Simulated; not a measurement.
# Ba2Cr2S2O2, LDA +U: a self-consistent calculation at fixed positions

Program: an electronic-structure code (development build), plane waves with its own PAW datasets. The cell is a known structure type with other elements put in, at an estimated volume. It was generated, and needn't be a real material.

## Input

Lengths are in Å, energies in eV and positions fractional. Keys for the starting density, mixing and convergence are left out.

```yaml
crystal:
  lattice:
    - [3.972821, 0.0, 0.0]
    - [1.98641, -6.444766, 0.0]
    - [0.0, 0.0, -6.134363]
  atoms:
    - { symbol: Ba, position: [0.39205, 0.2159, 0.75] }
    - { symbol: Ba, position: [0.60795, 0.7841, 0.25] }
    - { symbol: Cr, position: [0.09778, 0.80444, 0.75], spin: 3.0 }
    - { symbol: Cr, position: [0.90222, 0.19556, 0.25], spin: 3.0 }
    - { symbol: S, position: [0.69394, 0.61212, 0.75] }
    - { symbol: S, position: [0.30606, 0.38788, 0.25] }
    - { symbol: O, position: [0.0, 0.0, 0.0] }
    - { symbol: O, position: [0.0, 0.0, 0.5] }
kpoints:
  mp_grid: { grid: [5, 3, 3], shift: [0.0, 0.5, 0.5] }
magnetization:
  spin_polarized: true
scf:
  occupations: { method: gaussian, width: 0.0196 }
hamiltonian:
  pseudopotentials: { kind: paw }
  xc: lda
  hubbard:
    projectors: all-electron-ortho-atomic
    sites: [{ species: Cr, l: d, u_eff: 3.73 }]
    double_counting: amf
basis:
  ecutwfc: 420
```

## Result

- Free energy: -21064.7976 eV per cell, -2633.0997 eV per atom (its zero depends on the PAW datasets)
- Energy extrapolated to zero smearing: -21064.7976 eV per cell
- Valence electrons: 72
- k-points at the start of the run: 23 (the crystal's symmetry wasn't imposed)
- Spin: collinear
- Total spin moment of the cell: about 0.0 μB

Electrons near each atom are the smooth valence density's integral over a sphere (radii in Å: Ba 1.40, Cr 1.40, S 1.32, O 0.95). The spheres may overlap, only waves up to 11 Å⁻¹ are summed, and the values aren't ionic charges. The spin moments are the program's own, from other spheres that don't overlap.

| Atom | Electrons | Spin moment, μB |
|---|---|---|
| Ba 1 | 7.38 | -0.01 |
| Ba 2 | 7.38 | 0.01 |
| Cr 3 | 13.58 | 0.03 |
| Cr 4 | 13.58 | -0.03 |
| S 5 | 5.43 | -0.02 |
| S 6 | 5.43 | 0.02 |
| O 7 | 5.64 | 0.00 |
| O 8 | 5.64 | 0.00 |

Long-wave Fourier components of the smooth valence density, as its integral over the cell times exp(-iG·r), in electrons:

| h k l | d, Å | Re | Im |
|---|---|---|---|
| 0 1 0 | 6.445 | 15.3 | 0.00 |
| 0 1 1 | 4.443 | -15.5 | 0.00 |
| 0 1 -1 | 4.443 | 15.5 | 0.00 |
| 1 0 0 | 3.797 | 17.3 | 0.00 |
| 1 1 0 | 3.797 | 17.3 | 0.00 |
| 1 0 1 | 3.228 | 10.5 | 0.00 |
| 1 0 -1 | 3.228 | -10.5 | 0.00 |
| 1 1 1 | 3.228 | -10.5 | 0.00 |
| 1 1 -1 | 3.228 | 10.5 | 0.00 |
| 0 2 0 | 3.222 | -11.8 | 0.00 |
| 0 0 2 | 3.067 | -22.5 | 0.00 |
| 1 -1 0 | 2.917 | 11.3 | 0.00 |
| 1 2 0 | 2.917 | 11.3 | 0.00 |
| 0 2 1 | 2.853 | -4.03 | 0.00 |

This state isn't known to be the ground state.
